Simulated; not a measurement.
# As4B2Rb6, BLYP: a self-consistent calculation at fixed positions

Program: an electronic-structure code (development build), plane waves with its own PAW datasets. The cell is a slab in vacuum. It was generated, and needn't be a real material.

## Input

Lengths are in Å, energies in eV and positions fractional. Keys for the starting density, mixing and convergence are left out.

```yaml
crystal:
  lattice:
    - [13.431772, 0.0, 0.0]
    - [1.583194, 7.096007, 0.0]
    - [0.0, 0.0, 12.190867]
  atoms:
    - { symbol: As, position: [0.339712, 0.748399, 0.298189] }
    - { symbol: As, position: [0.586715, 0.001442, 0.287915] }
    - { symbol: As, position: [0.102662, 0.412586, 0.265687] }
    - { symbol: As, position: [0.862872, 0.205471, 0.270284] }
    - { symbol: B, position: [0.459788, 0.900424, 0.298503] }
    - { symbol: B, position: [0.979725, 0.30386, 0.250878] }
    - { symbol: Rb, position: [0.139225, 0.862039, 0.101428] }
    - { symbol: Rb, position: [0.709871, 0.165588, 0.042832] }
    - { symbol: Rb, position: [0.370524, 0.305328, 0.15036] }
    - { symbol: Rb, position: [0.796751, 0.730247, 0.169209] }
    - { symbol: Rb, position: [0.473327, 0.732797, 0.00325] }
    - { symbol: Rb, position: [0.631428, 0.484393, 0.389768] }
kpoints:
  mp_grid: { grid: [2, 3, 1], shift: [0.0, 0.5, 0.0] }
magnetization:
  spin_polarized: false
scf:
  occupations: { method: fermi_dirac, width: 0.0674 }
  lower_state_search: "off"
hamiltonian:
  pseudopotentials: { kind: paw }
  xc: blyp
basis:
  ecutwfc: 420
```

## Result

- Free energy: -39457.8920 eV per cell, -3288.1577 eV per atom (its zero depends on the PAW datasets)
- Energy extrapolated to zero smearing: -39457.8067 eV per cell
- Valence electrons: 120
- k-points at the start of the run: 4
- Spin: not polarised

Electrons near each atom are the smooth valence density's integral over a sphere (radii in Å: As 1.40, B 1.15, Rb 1.40). The spheres may overlap, only waves up to 11 Å⁻¹ are summed, and the values aren't ionic charges.

| Atom | Electrons |
|---|---|
| As 1 | 13.86 |
| As 2 | 14.06 |
| As 3 | 13.95 |
| As 4 | 14.15 |
| B 5 | 2.48 |
| B 6 | 2.76 |
| Rb 7 | 7.42 |
| Rb 8 | 7.44 |
| Rb 9 | 7.44 |
| Rb 10 | 7.44 |
| Rb 11 | 7.42 |
| Rb 12 | 7.42 |

Long-wave Fourier components of the smooth valence density, as its integral over the cell times exp(-iG·r), in electrons:

| h k l | d, Å | Re | Im |
|---|---|---|---|
| 1 0 0 | 13.110 | -13.1 | 5.48 |
| 0 0 1 | 12.191 | 13.3 | -90.4 |
| 1 0 1 | 8.927 | 1.59 | 0.65 |
| 1 0 -1 | 8.927 | -1.68 | -3.19 |
| 0 1 0 | 7.096 | 4.06 | -1.62 |
| 1 1 0 | 6.901 | 6.03 | -8.02 |
| 2 0 0 | 6.555 | -0.77 | -1.76 |
| 0 1 1 | 6.133 | 0.54 | 0.42 |
| 0 1 -1 | 6.133 | 12.7 | 6.25 |
| 0 0 2 | 6.095 | -43.8 | 4.76 |
| 1 1 1 | 6.006 | -1.57 | 10.4 |
| 1 1 -1 | 6.006 | 6.78 | 4.27 |
| 2 0 1 | 5.773 | -1.59 | 4.40 |
| 2 0 -1 | 5.773 | -5.10 | 1.83 |

This state isn't known to be the ground state.
